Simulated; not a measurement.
# Ru2Zn6, PBE: a self-consistent calculation at fixed positions

Program: an electronic-structure code (development build), plane waves with its own PAW datasets. The cell is strained, with displaced atoms. It was generated, and needn't be a real material.

## Input

Lengths are in Å, energies in eV and positions fractional. Keys for the starting density, mixing and convergence are left out.

```yaml
crystal:
  lattice:
    - [-0.000167, 3.717051, 0.020154]
    - [3.707791, -0.000167, 0.005878]
    - [1.841685, 1.816864, -7.704174]
  atoms:
    - { symbol: Ru, position: [0.041761, 0.070774, 0.781745] }
    - { symbol: Ru, position: [0.971675, 0.956544, 0.204493] }
    - { symbol: Zn, position: [0.446038, 0.990364, 0.015964] }
    - { symbol: Zn, position: [0.002469, 0.496737, 0.006535] }
    - { symbol: Zn, position: [0.815902, 0.215122, 0.517537] }
    - { symbol: Zn, position: [0.183117, 0.766333, 0.503438] }
    - { symbol: Zn, position: [0.660206, 0.693754, 0.731594] }
    - { symbol: Zn, position: [0.331213, 0.432624, 0.236622] }
kpoints:
  mp_grid: { grid: [5, 5, 3], shift: [0.0, 0.5, 0.0] }
magnetization:
  spin_polarized: false
scf:
  occupations: { method: fermi_dirac }
  lower_state_search: "off"
hamiltonian:
  pseudopotentials: { kind: paw }
  xc: pbe
basis:
  ecutwfc: 420
```

## Result

- Free energy: -31667.2941 eV per cell, -3958.4118 eV per atom (its zero depends on the PAW datasets)
- Energy extrapolated to zero smearing: -31667.2442 eV per cell
- Valence electrons: 104
- k-points at the start of the run: 38
- Spin: not polarised

Electrons near each atom are the smooth valence density's integral over a sphere (radii in Å: Ru 1.40, Zn 1.40). The spheres may overlap, only waves up to 11 Å⁻¹ are summed, and the values aren't ionic charges.

| Atom | Electrons |
|---|---|
| Ru 1 | 15.48 |
| Ru 2 | 15.74 |
| Zn 3 | 12.41 |
| Zn 4 | 12.07 |
| Zn 5 | 11.83 |
| Zn 6 | 11.70 |
| Zn 7 | 12.01 |
| Zn 8 | 11.91 |

Long-wave Fourier components of the smooth valence density, as the integral over the cell of the density times exp(-iG·r), in electrons:

| h k l | d, Å | Re | Im |
|---|---|---|---|
| 0 0 1 | 7.717 | 6.74 | 0.17 |
| 0 0 2 | 3.858 | -1.77 | -10.8 |
| 1 0 0 | 3.623 | 20.7 | -4.42 |
| 0 1 0 | 3.608 | 12.4 | 3.64 |
| 1 0 1 | 3.605 | -13.6 | -4.20 |
| 0 1 1 | 3.603 | -2.21 | 3.21 |
| 1 0 -1 | 3.028 | 9.88 | -4.93 |
| 0 1 -1 | 3.013 | 5.34 | -5.29 |
| 0 1 2 | 3.003 | -0.13 | -3.14 |
| 1 0 2 | 2.998 | 2.17 | -1.68 |
| 1 -1 0 | 2.625 | 2.29 | 5.82 |
| 1 1 1 | 2.625 | -3.45 | -7.03 |
| 0 0 3 | 2.572 | -10.2 | -1.46 |
| 1 1 0 | 2.493 | 9.32 | -2.24 |

This state isn't known to be the ground state.
